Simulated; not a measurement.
# NaBiCs2Br6, r2SCAN: a self-consistent calculation at fixed positions

Program: an electronic-structure code (development build), plane waves with its own PAW datasets. The cell is a known structure type with other elements put in, at an estimated volume, with no exact symmetry. It was generated, and needn't be a real material.

## Input

Lengths are in Å, energies in eV and positions fractional. Keys for the starting density, mixing and convergence are left out.

```yaml
crystal:
  lattice:
    - [0.15201038, 5.89904838, 5.73904037]
    - [5.72302393, 0.15837518, 5.73267658]
    - [5.66524222, 5.83490288, 0.21615689]
  atoms:
    - { symbol: Na, position: [0.991089, 0.006486, 0.961486] }
    - { symbol: Bi, position: [0.46887, 0.508889, 0.551525] }
    - { symbol: Cs, position: [0.178726, 0.261777, 0.262764] }
    - { symbol: Cs, position: [0.773822, 0.715734, 0.749416] }
    - { symbol: Br, position: [0.733639, 0.267971, 0.274868] }
    - { symbol: Br, position: [0.234477, 0.760469, 0.233215] }
    - { symbol: Br, position: [0.256353, 0.788846, 0.725161] }
    - { symbol: Br, position: [0.726005, 0.274606, 0.787564] }
    - { symbol: Br, position: [0.255318, 0.221117, 0.76172] }
    - { symbol: Br, position: [0.707722, 0.750503, 0.250009] }
kpoints:
  mp_grid: { grid: [3, 3, 3], shift: [0.0, 0.5, 0.0] }
magnetization:
  spin_polarized: false
scf:
  occupations: { method: methfessel_paxton, width: 0.0896 }
  lower_state_search: "off"
hamiltonian:
  pseudopotentials: { kind: paw }
  xc: r2scan
basis:
  ecutwfc: 500
```

## Result

- Free energy: -42043.2942 eV per cell, -4204.3294 eV per atom (its zero depends on the PAW datasets)
- Energy extrapolated to zero smearing: -42043.2942 eV per cell
- Valence electrons: 84
- k-points at the start of the run: 14
- Spin: not polarised

Electrons near each atom are the smooth valence density's integral over a sphere (radii in Å: Na 1.40, Bi 1.40, Cs 1.40, Br 1.40). The spheres may overlap, only waves up to 11 Å⁻¹ are summed, and the values aren't ionic charges.

| Atom | Electrons |
|---|---|
| Na 1 | 8.37 |
| Bi 2 | 12.60 |
| Cs 3 | 6.67 |
| Cs 4 | 6.67 |
| Br 5 | 6.10 |
| Br 6 | 6.06 |
| Br 7 | 6.19 |
| Br 8 | 6.12 |
| Br 9 | 6.11 |
| Br 10 | 6.12 |

Long-wave Fourier components of the smooth valence density, as its integral over the cell times exp(-iG·r), in electrons:

| h k l | d, Å | Re | Im |
|---|---|---|---|
| 1 1 1 | 6.757 | -5.16 | 3.59 |
| 1 0 0 | 6.517 | -3.12 | -1.66 |
| 0 1 0 | 6.515 | -5.02 | 0.20 |
| 0 0 1 | 6.421 | -3.93 | 5.57 |
| 1 0 1 | 5.784 | 18.3 | -0.01 |
| 1 1 0 | 5.622 | 18.7 | -4.65 |
| 0 1 1 | 5.615 | 17.4 | -2.52 |
| 2 1 1 | 4.111 | 17.1 | 1.12 |
| 1 1 2 | 4.060 | 16.3 | 3.37 |
| 1 2 1 | 4.048 | 17.5 | 0.78 |
| 1 -1 0 | 3.998 | 16.7 | 0.22 |
| 0 1 -1 | 3.956 | 16.8 | -0.59 |
| 1 0 -1 | 3.901 | 15.5 | 5.06 |
| 2 1 2 | 3.535 | -5.20 | 6.90 |

This state isn't known to be the ground state.
